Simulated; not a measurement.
# NbCu, r2SCANh: a self-consistent calculation at fixed positions

Program: an electronic-structure code (development build), plane waves with its own PAW datasets. The cell is a known structure type with other elements put in, at an estimated volume. It was generated, and needn't be a real material.

## Input

Lengths are in Å, energies in eV and positions fractional. Keys for the starting density, mixing and convergence are left out.

```yaml
crystal:
  lattice:
    - [0.0, 2.34509, 2.34509]
    - [2.34509, 0.0, 2.34509]
    - [2.34509, 2.34509, 0.0]
  atoms:
    - { symbol: Nb, position: [0.5, 0.5, 0.5] }
    - { symbol: Cu, position: [0.0, 0.0, 0.0] }
kpoints:
  mp_grid: { grid: [4, 4, 4], shift: [0, 0, 0] }
magnetization:
  spin_polarized: false
scf:
  occupations: { method: methfessel_paxton, width: 0.031 }
hamiltonian:
  pseudopotentials: { kind: paw }
  xc: r2scanh
basis:
  ecutwfc: 500
```

## Result

The hybrid ran on the mesh above. Its free energy and density were then corrected to a 7×7×7 mesh, by adding the change that an r2SCAN run showed between the two meshes.

- Free energy: -11190.8110 eV per cell, -5595.4055 eV per atom (its zero depends on the PAW datasets)
- Valence electrons: 32
- k-points at the start of the run: 8
- Spin: not polarised

Electrons near each atom are the smooth valence density's integral over a sphere (radii in Å: Nb 1.40, Cu 1.40). The spheres may overlap, only waves up to 11 Å⁻¹ are summed, and the values aren't ionic charges.

| Atom | Electrons |
|---|---|
| Nb 1 | 11.64 |
| Cu 2 | 19.81 |

Long-wave Fourier components of the smooth valence density, as its integral over the cell times exp(-iG·r), in electrons:

| h k l | d, Å | Re | Im |
|---|---|---|---|
| 0 0 1 | 2.708 | 7.88 | 0.00 |
| 0 1 0 | 2.708 | 7.88 | 0.00 |
| 1 0 0 | 2.708 | 7.88 | 0.00 |
| 1 1 1 | 2.708 | 7.88 | 0.00 |
| 0 1 1 | 2.345 | 17.5 | 0.00 |
| 1 0 1 | 2.345 | 17.5 | 0.00 |
| 1 1 0 | 2.345 | 17.5 | 0.00 |
| 0 1 -1 | 1.658 | 12.0 | 0.00 |
| 1 0 -1 | 1.658 | 12.0 | 0.00 |
| 1 1 2 | 1.658 | 12.0 | 0.00 |
| 1 -1 0 | 1.658 | 12.0 | 0.00 |
| 1 2 1 | 1.658 | 12.0 | 0.00 |
| 2 1 1 | 1.658 | 12.0 | 0.00 |
| 0 1 2 | 1.414 | 6.44 | 0.00 |

This state isn't known to be the ground state.
